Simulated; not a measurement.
# RbCd4As3, a composed functional: a self-consistent calculation at fixed positions

Program: an electronic-structure code (development build), plane waves with its own PAW datasets. The cell is strained, with displaced atoms. It was generated, and needn't be a real material.

## Input

Lengths are in Å, energies in eV and positions fractional. Keys for the starting density, mixing and convergence are left out.

```yaml
crystal:
  lattice:
    - [4.641747, -0.023666, 0.03448]
    - [-2.341369, 3.834967, -0.058829]
    - [-2.23282, 1.154057, 12.256993]
  atoms:
    - { symbol: Rb, position: [0.510352, 0.490414, 0.510015] }
    - { symbol: Cd, position: [0.070827, 0.884211, 0.263497] }
    - { symbol: Cd, position: [0.903818, 0.095557, 0.735413] }
    - { symbol: Cd, position: [0.340499, 0.73576, 0.909498] }
    - { symbol: Cd, position: [0.674517, 0.28178, 0.09362] }
    - { symbol: As, position: [0.219975, 0.74856, 0.692264] }
    - { symbol: As, position: [0.781075, 0.227633, 0.307935] }
    - { symbol: As, position: [0.017242, 0.999877, 0.005507] }
kpoints:
  mp_grid: { grid: [3, 3, 1], shift: [0, 0, 0] }
magnetization:
  spin_polarized: false
scf:
  occupations: { method: fermi_dirac }
hamiltonian:
  pseudopotentials: { kind: paw }
  xc:
    exchange: pbe
    correlation: pbe
    exx: { coeff: 0.456, omega: 0.106 }
basis:
  ecutwfc: 420
```

## Result

The hybrid ran on the mesh above. Its free energy and density were then corrected to a 5×5×2 mesh, by adding the change that a PBE run showed between the two meshes.

- Free energy: -50894.5080 eV per cell, -6361.8135 eV per atom (its zero depends on the PAW datasets)
- Valence electrons: 134
- k-points at the start of the run: 5
- Spin: not polarised

Electrons near each atom are the smooth valence density's integral over a sphere (radii in Å: Rb 1.40, Cd 1.40, As 1.40). The spheres may overlap, only waves up to 11 Å⁻¹ are summed, and the values aren't ionic charges.

| Atom | Electrons |
|---|---|
| Rb 1 | 7.47 |
| Cd 2 | 18.74 |
| Cd 3 | 18.73 |
| Cd 4 | 18.63 |
| Cd 5 | 18.66 |
| As 6 | 14.15 |
| As 7 | 14.14 |
| As 8 | 14.06 |

Long-wave Fourier components of the smooth valence density, as its integral over the cell times exp(-iG·r), in electrons:

| h k l | d, Å | Re | Im |
|---|---|---|---|
| 0 0 1 | 12.285 | 24.8 | -0.32 |
| 0 0 2 | 6.143 | -20.7 | -2.31 |
| 0 0 3 | 4.095 | 30.8 | 0.05 |
| 1 -1 -1 | 3.952 | 26.6 | -0.58 |
| 1 0 0 | 3.928 | 22.1 | 1.91 |
| 1 -1 0 | 3.915 | -18.4 | -0.21 |
| 1 0 -1 | 3.860 | -20.4 | 1.21 |
| 0 1 0 | 3.810 | 27.4 | 1.59 |
| 0 1 1 | 3.727 | -8.75 | 0.38 |
| 1 0 1 | 3.632 | 20.1 | -3.87 |
| 1 -1 -2 | 3.626 | 28.2 | -1.95 |
| 0 1 -1 | 3.558 | 28.7 | 0.76 |
| 1 -1 1 | 3.542 | -38.8 | -2.18 |
| 1 0 -2 | 3.479 | -39.3 | -1.95 |

This state isn't known to be the ground state.
